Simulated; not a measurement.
# SnLaAu, r2SCAN: a self-consistent calculation at fixed positions

Program: an electronic-structure code (development build), plane waves with its own PAW datasets. The cell is a known structure type with other elements put in, at an estimated volume. It was generated, and needn't be a real material.

## Input

Lengths are in Å, energies in eV and positions fractional. Keys for the starting density, mixing and convergence are left out.

```yaml
crystal:
  lattice:
    - [0.0, 3.404995, 3.404995]
    - [3.404995, 0.0, 3.404995]
    - [3.404995, 3.404995, 0.0]
  atoms:
    - { symbol: Sn, position: [0.0, 0.0, 0.0] }
    - { symbol: La, position: [0.5, 0.5, 0.5] }
    - { symbol: Au, position: [0.25, 0.25, 0.25] }
kpoints:
  mp_grid: { grid: [5, 5, 5], shift: [0.0, 0.0, 0.0] }
magnetization:
  spin_polarized: false
scf:
  occupations: { method: fermi_dirac }
  lower_state_search: "off"
hamiltonian:
  pseudopotentials: { kind: paw }
  xc: r2scan
basis:
  ecutwfc: 500
```

## Result

- Free energy: -25469.5582 eV per cell, -8489.8527 eV per atom (its zero depends on the PAW datasets)
- Energy extrapolated to zero smearing: -25469.5543 eV per cell
- Valence electrons: 44
- k-points at the start of the run: 10
- Spin: not polarised

Electrons near each atom are the smooth valence density's integral over a sphere (radii in Å: Sn 1.40, La 1.40, Au 1.40). The spheres may overlap, only waves up to 11 Å⁻¹ are summed, and the values aren't ionic charges.

| Atom | Electrons |
|---|---|
| Sn 1 | 12.32 |
| La 2 | 8.27 |
| Au 3 | 18.05 |

Long-wave Fourier components of the smooth valence density, as the integral over the cell of the density times exp(-iG·r), in electrons:

| h k l | d, Å | Re | Im |
|---|---|---|---|
| 0 0 1 | 3.932 | 4.15 | -14.3 |
| 0 1 0 | 3.932 | 4.15 | -14.3 |
| 1 0 0 | 3.932 | 4.15 | -14.3 |
| 1 1 1 | 3.932 | 4.15 | 14.3 |
| 0 1 1 | 3.405 | 0.91 | 0.00 |
| 1 0 1 | 3.405 | 0.91 | 0.00 |
| 1 1 0 | 3.405 | 0.91 | 0.00 |
| 1 2 1 | 2.408 | 18.2 | 0.00 |
| 2 1 1 | 2.408 | 18.2 | 0.00 |
| 0 1 -1 | 2.408 | 18.2 | 0.00 |
| 1 0 -1 | 2.408 | 18.2 | 0.00 |
| 1 1 2 | 2.408 | 18.2 | 0.00 |
| 1 -1 0 | 2.408 | 18.2 | 0.00 |
| 0 1 2 | 2.053 | 3.82 | 7.24 |

This state isn't known to be the ground state.
